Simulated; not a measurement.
# C2H4Cl2F2, PBE: a self-consistent calculation at fixed positions

Program: an electronic-structure code (development build), plane waves with its own PAW datasets. The cell is strained, with displaced atoms. It was generated, and needn't be a real material.

## Input

Lengths are in Å, energies in eV and positions fractional. Keys for the starting density, mixing and convergence are left out.

```yaml
crystal:
  lattice:
    - [7.009779, 0.006751, -0.052991]
    - [0.004138, 4.054747, 0.000541]
    - [-1.661994, -0.000943, 4.57676]
  atoms:
    - { symbol: C, position: [0.199235, 0.864087, 0.346912] }
    - { symbol: C, position: [0.806629, 0.344592, 0.632838] }
    - { symbol: H, position: [0.153588, 0.63592, 0.302134] }
    - { symbol: H, position: [0.849037, 0.093994, 0.72132] }
    - { symbol: H, position: [0.261356, 0.899292, 0.560531] }
    - { symbol: H, position: [0.745645, 0.446783, 0.435608] }
    - { symbol: Cl, position: [0.355073, 0.998526, 0.168537] }
    - { symbol: Cl, position: [0.621574, 0.463015, 0.841955] }
    - { symbol: F, position: [0.014803, 0.059137, 0.250339] }
    - { symbol: F, position: [0.004194, 0.54281, 0.743343] }
kpoints:
  mp_grid: { grid: [3, 5, 4], shift: [0.0, 0.5, 0.0] }
magnetization:
  spin_polarized: false
scf:
  occupations: { method: fermi_dirac }
  lower_state_search: "off"
hamiltonian:
  pseudopotentials: { kind: paw }
  xc: pbe
basis:
  ecutwfc: 420
```

## Result

- Free energy: -4340.0804 eV per cell, -434.0080 eV per atom (its zero depends on the PAW datasets)
- Energy extrapolated to zero smearing: -4340.0804 eV per cell
- Valence electrons: 40
- k-points at the start of the run: 31
- Spin: not polarised

Electrons near each atom are the smooth valence density's integral over a sphere (radii in Å: C 1.06, H 0.66, Cl 1.28, F 0.96). The spheres may overlap, only waves up to 11 Å⁻¹ are summed, and the values aren't ionic charges.

| Atom | Electrons |
|---|---|
| C 1 | 4.86 |
| C 2 | 4.23 |
| H 3 | 1.04 |
| H 4 | 0.84 |
| H 5 | 1.03 |
| H 6 | 1.00 |
| Cl 7 | 6.43 |
| Cl 8 | 6.18 |
| F 9 | 6.76 |
| F 10 | 6.68 |

Long-wave Fourier components of the smooth valence density, as its integral over the cell times exp(-iG·r), in electrons:

| h k l | d, Å | Re | Im |
|---|---|---|---|
| 1 0 0 | 6.571 | 8.43 | -1.47 |
| 1 0 -1 | 4.568 | 6.81 | 0.24 |
| 0 0 1 | 4.564 | -0.57 | -0.44 |
| 0 1 0 | 4.055 | 0.25 | -1.46 |
| 1 1 0 | 3.454 | 5.97 | -9.50 |
| 1 -1 0 | 3.448 | -5.51 | -9.54 |
| 2 0 0 | 3.285 | 4.77 | -1.34 |
| 2 0 -1 | 3.259 | 0.64 | -1.83 |
| 1 0 1 | 3.255 | -13.2 | -0.37 |
| 1 1 -1 | 3.034 | 1.93 | 6.02 |
| 0 1 1 | 3.032 | 0.78 | -17.4 |
| 0 1 -1 | 3.031 | -0.50 | 16.4 |
| 1 -1 -1 | 3.031 | 2.03 | 6.48 |
| 2 1 0 | 2.555 | 0.40 | 3.52 |

This state isn't known to be the ground state.
